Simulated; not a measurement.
# C4Pt2Rb4, r2SCAN: a self-consistent calculation at fixed positions

Program: an electronic-structure code (development build), plane waves with its own PAW datasets. The cell is a slab in vacuum. It was generated, and needn't be a real material.

## Input

Lengths are in Å, energies in eV and positions fractional. Keys for the starting density, mixing and convergence are left out.

```yaml
crystal:
  lattice:
    - [14.117692, 0.0, 0.0]
    - [-0.074363, 5.067212, 0.0]
    - [0.0, 0.0, 19.88826926]
  atoms:
    - { symbol: C, position: [0.820548, 0.346899, 0.45126623] }
    - { symbol: C, position: [0.468336, 0.362573, 0.54794534] }
    - { symbol: C, position: [0.815213, 0.608869, 0.44395449] }
    - { symbol: C, position: [0.469681, 0.618553, 0.54832214] }
    - { symbol: Pt, position: [0.823594, 0.025155, 0.45663799] }
    - { symbol: Pt, position: [0.451421, 0.995954, 0.54316162] }
    - { symbol: Rb, position: [0.604316, 0.306932, 0.42738762] }
    - { symbol: Rb, position: [0.244258, 0.247593, 0.51226987] }
    - { symbol: Rb, position: [0.026783, 0.71595, 0.48709128] }
    - { symbol: Rb, position: [0.677853, 0.720017, 0.57261238] }
kpoints:
  mp_grid: { grid: [2, 4, 1], shift: [0.5, 0.0, 0.0] }
magnetization:
  spin_polarized: false
scf:
  occupations: { method: gaussian, width: 0.0121 }
  lower_state_search: "off"
hamiltonian:
  pseudopotentials: { kind: paw }
  xc: r2scan
efield:
  axis: 3
  dipole_correction: true
basis:
  ecutwfc: 500
```

## Result

- Free energy: -39187.8205 eV per cell, -3918.7820 eV per atom (its zero depends on the PAW datasets)
- Energy extrapolated to zero smearing: -39187.8185 eV per cell
- Valence electrons: 88
- k-points at the start of the run: 4
- Spin: not polarised

Electrons near each atom are the smooth valence density's integral over a sphere (radii in Å: C 1.06, Pt 1.40, Rb 1.40). The spheres may overlap, only waves up to 11 Å⁻¹ are summed, and the values aren't ionic charges.

| Atom | Electrons |
|---|---|
| C 1 | 4.80 |
| C 2 | 4.34 |
| C 3 | 4.06 |
| C 4 | 4.27 |
| Pt 5 | 17.65 |
| Pt 6 | 17.39 |
| Rb 7 | 7.46 |
| Rb 8 | 7.45 |
| Rb 9 | 7.45 |
| Rb 10 | 7.46 |

Long-wave Fourier components of the smooth valence density, as its integral over the cell times exp(-iG·r), in electrons:

| h k l | d, Å | Re | Im |
|---|---|---|---|
| 0 0 1 | 19.888 | -82.7 | -0.26 |
| 1 0 0 | 14.116 | -15.3 | 19.1 |
| 1 0 1 | 11.511 | 21.6 | -26.4 |
| 1 0 -1 | 11.511 | 5.59 | -7.53 |
| 0 0 2 | 9.944 | 68.2 | 0.43 |
| 1 0 2 | 8.130 | -24.0 | 28.7 |
| 1 0 -2 | 8.130 | 5.73 | -6.34 |
| 2 0 0 | 7.058 | 2.58 | 15.4 |
| 2 0 1 | 6.652 | -1.40 | -9.19 |
| 2 0 -1 | 6.652 | -3.88 | -21.3 |
| 0 0 3 | 6.629 | -48.2 | -0.45 |
| 1 0 3 | 6.001 | 22.8 | -26.7 |
| 1 0 -3 | 6.001 | -16.5 | 19.8 |
| 2 0 2 | 5.756 | 0.47 | 3.35 |

This state isn't known to be the ground state.
